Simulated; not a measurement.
# Pt2V2, r2SCAN: a self-consistent calculation at fixed positions

Program: an electronic-structure code (development build), plane waves with its own PAW datasets. The cell is a known structure type with other elements put in, at an estimated volume. It was generated, and needn't be a real material.

## Input

Lengths are in Å, energies in eV and positions fractional. Keys for the starting density, mixing and convergence are left out.

```yaml
crystal:
  lattice:
    - [3.67286245, 0.0, 0.0]
    - [-1.83643072, 3.18079486, 0.0]
    - [0.0, 0.0, 4.87204502]
  atoms:
    - { symbol: Pt, position: [0.0, 0.0, 0.0] }
    - { symbol: Pt, position: [0.0, 0.0, 0.5] }
    - { symbol: V, position: [0.3333, 0.6667, 0.25] }
    - { symbol: V, position: [0.6666, 0.3333, 0.75] }
kpoints:
  mp_grid: { grid: [6, 6, 4], shift: [0.0, 0.0, 0.0] }
magnetization:
  spin_polarized: false
scf:
  occupations: { method: fermi_dirac }
  lower_state_search: "off"
hamiltonian:
  pseudopotentials: { kind: paw }
  xc: r2scan
basis:
  ecutwfc: 500
```

## Result

- Free energy: -30906.5798 eV per cell, -7726.6449 eV per atom (its zero depends on the PAW datasets)
- Energy extrapolated to zero smearing: -30906.5069 eV per cell
- Valence electrons: 62
- k-points at the start of the run: 39
- Spin: not polarised

Electrons near each atom are the smooth valence density's integral over a sphere (radii in Å: Pt 1.40, V 1.40). The spheres may overlap, only waves up to 11 Å⁻¹ are summed, and the values aren't ionic charges.

| Atom | Electrons |
|---|---|
| Pt 1 | 17.84 |
| Pt 2 | 17.84 |
| V 3 | 12.78 |
| V 4 | 12.78 |

Long-wave Fourier components of the smooth valence density, as its integral over the cell times exp(-iG·r), in electrons:

| h k l | d, Å | Re | Im |
|---|---|---|---|
| 0 1 0 | 3.181 | 14.2 | 0.00 |
| 1 0 0 | 3.181 | 14.2 | 0.00 |
| 1 -1 0 | 3.181 | 14.2 | 0.00 |
| 0 1 1 | 2.663 | 13.1 | 0.00 |
| 0 1 -1 | 2.663 | -13.1 | 0.00 |
| 1 0 1 | 2.663 | -13.1 | 0.00 |
| 1 0 -1 | 2.663 | 13.1 | 0.00 |
| 1 -1 1 | 2.663 | 13.1 | 0.00 |
| 1 -1 -1 | 2.663 | -13.1 | 0.00 |
| 0 0 2 | 2.436 | 3.36 | 0.00 |
| 0 1 2 | 1.934 | 17.4 | 0.00 |
| 0 1 -2 | 1.934 | 17.4 | 0.00 |
| 1 0 2 | 1.934 | 17.4 | 0.00 |
| 1 0 -2 | 1.934 | 17.4 | 0.00 |

This state isn't known to be the ground state.
